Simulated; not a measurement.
# Os2Ge2Sm, PBE: a self-consistent calculation at fixed positions

Program: an electronic-structure code (development build), plane waves with its own PAW datasets. The cell is a known structure type with other elements put in, then strained and with its atoms displaced. It was generated, and needn't be a real material.

## Input

Lengths are in Å, energies in eV and positions fractional. Keys for the starting density, mixing and convergence are left out.

```yaml
crystal:
  lattice:
    - [7.6e-05, 4.213148, -0.001566]
    - [4.21319, 7.6e-05, -0.001888]
    - [2.10896, 2.108542, -5.194219]
  atoms:
    - { symbol: Os, position: [0.702825, 0.341493, 0.453488] }
    - { symbol: Os, position: [0.16765, 0.765803, 0.513146] }
    - { symbol: Ge, position: [0.389624, 0.374763, 0.212729] }
    - { symbol: Ge, position: [0.587756, 0.652056, 0.759299] }
    - { symbol: Sm, position: [0.02863, 0.99469, 0.991927] }
kpoints:
  mp_grid: { grid: [5, 5, 4], shift: [0.0, 0.0, 0.5] }
magnetization:
  spin_polarized: false
scf:
  occupations: { method: fermi_dirac }
  lower_state_search: "off"
hamiltonian:
  pseudopotentials: { kind: paw }
  xc: pbe
basis:
  ecutwfc: 420
```

## Result

- Free energy: -39599.5581 eV per cell, -7919.9116 eV per atom (its zero depends on the PAW datasets)
- Energy extrapolated to zero smearing: -39599.1647 eV per cell
- Valence electrons: 76
- k-points at the start of the run: 50
- Spin: not polarised

Electrons near each atom are the smooth valence density's integral over a sphere (radii in Å: Os 1.40, Ge 1.40, Sm 1.40). The spheres may overlap, only waves up to 11 Å⁻¹ are summed, and the values aren't ionic charges.

| Atom | Electrons |
|---|---|
| Os 1 | 14.92 |
| Os 2 | 14.88 |
| Ge 3 | 13.60 |
| Ge 4 | 13.55 |
| Sm 5 | 13.73 |

Long-wave Fourier components of the smooth valence density, as its integral over the cell times exp(-iG·r), in electrons:

| h k l | d, Å | Re | Im |
|---|---|---|---|
| 0 0 1 | 5.192 | -9.58 | -1.76 |
| 0 1 1 | 3.905 | -6.93 | 0.61 |
| 1 0 1 | 3.905 | -2.86 | -2.98 |
| 1 0 0 | 3.903 | -4.90 | -2.23 |
| 0 1 0 | 3.903 | -8.43 | 3.36 |
| 1 1 1 | 2.979 | 10.2 | -2.52 |
| 1 -1 0 | 2.979 | 13.7 | -11.2 |
| 0 1 2 | 2.676 | 16.8 | 1.38 |
| 1 0 2 | 2.676 | 14.8 | -0.41 |
| 1 0 -1 | 2.674 | 11.2 | -3.33 |
| 0 1 -1 | 2.674 | 25.4 | -5.02 |
| 0 0 2 | 2.596 | 4.37 | 0.72 |
| 1 1 2 | 2.585 | 25.7 | 4.53 |
| 1 -1 -1 | 2.584 | 26.0 | 7.67 |

This state isn't known to be the ground state.
